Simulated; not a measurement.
# ThSb, PBE with spin-orbit coupling: a self-consistent calculation at fixed positions

Program: an electronic-structure code (development build), plane waves with its own PAW datasets. The cell is a known structure type with other elements put in, at an estimated volume. It was generated, and needn't be a real material.

## Input

Lengths are in Å, energies in eV and positions fractional. Keys for the starting density, mixing and convergence are left out.

```yaml
crystal:
  lattice:
    - [0.0, 3.128184, 3.128184]
    - [3.128184, 0.0, 3.128184]
    - [3.128184, 3.128184, 0.0]
  atoms:
    - { symbol: Th, position: [0.0, 0.0, 0.0] }
    - { symbol: Sb, position: [0.5, 0.5, 0.5] }
kpoints:
  mp_grid: { grid: [5, 5, 5], shift: [0.0, 0.0, 0.0] }
magnetization:
  noncollinear: true
  spin_orbit: true
scf:
  occupations: { method: fermi_dirac, width: 0.0625 }
hamiltonian:
  pseudopotentials: { kind: paw_fr }
  xc: pbe
basis:
  ecutwfc: 420
```

## Result

- Free energy: -19795.6602 eV per cell, -9897.8301 eV per atom (its zero depends on the PAW datasets)
- Energy extrapolated to zero smearing: -19795.6510 eV per cell
- Valence electrons: 27
- k-points at the start of the run: 10
- Spin: spinor wavefunctions, with every site's spin moment under 0.01 μB

Electrons near each atom are the smooth valence density's integral over a sphere (radii in Å: Th 1.40, Sb 1.40). The spheres may overlap, only waves up to 11 Å⁻¹ are summed, and the values aren't ionic charges.

| Atom | Electrons |
|---|---|
| Th 1 | 8.53 |
| Sb 2 | 13.41 |

Long-wave Fourier components of the smooth valence density, as its integral over the cell times exp(-iG·r), in electrons:

| h k l | d, Å | Re | Im |
|---|---|---|---|
| 0 1 0 | 3.612 | -5.03 | 0.00 |
| 1 0 0 | 3.612 | -5.03 | 0.00 |
| 0 0 1 | 3.612 | -5.03 | 0.00 |
| 1 1 1 | 3.612 | -5.03 | 0.00 |
| 0 1 1 | 3.128 | 13.3 | 0.00 |
| 1 0 1 | 3.128 | 13.3 | 0.00 |
| 1 1 0 | 3.128 | 13.3 | 0.00 |
| 0 1 -1 | 2.212 | 8.23 | 0.00 |
| 1 0 -1 | 2.212 | 8.23 | 0.00 |
| 1 1 2 | 2.212 | 8.23 | 0.00 |
| 1 2 1 | 2.212 | 8.23 | 0.00 |
| 1 -1 0 | 2.212 | 8.23 | 0.00 |
| 2 1 1 | 2.212 | 8.23 | 0.00 |
| 0 1 2 | 1.886 | -4.58 | 0.00 |

This state isn't known to be the ground state.
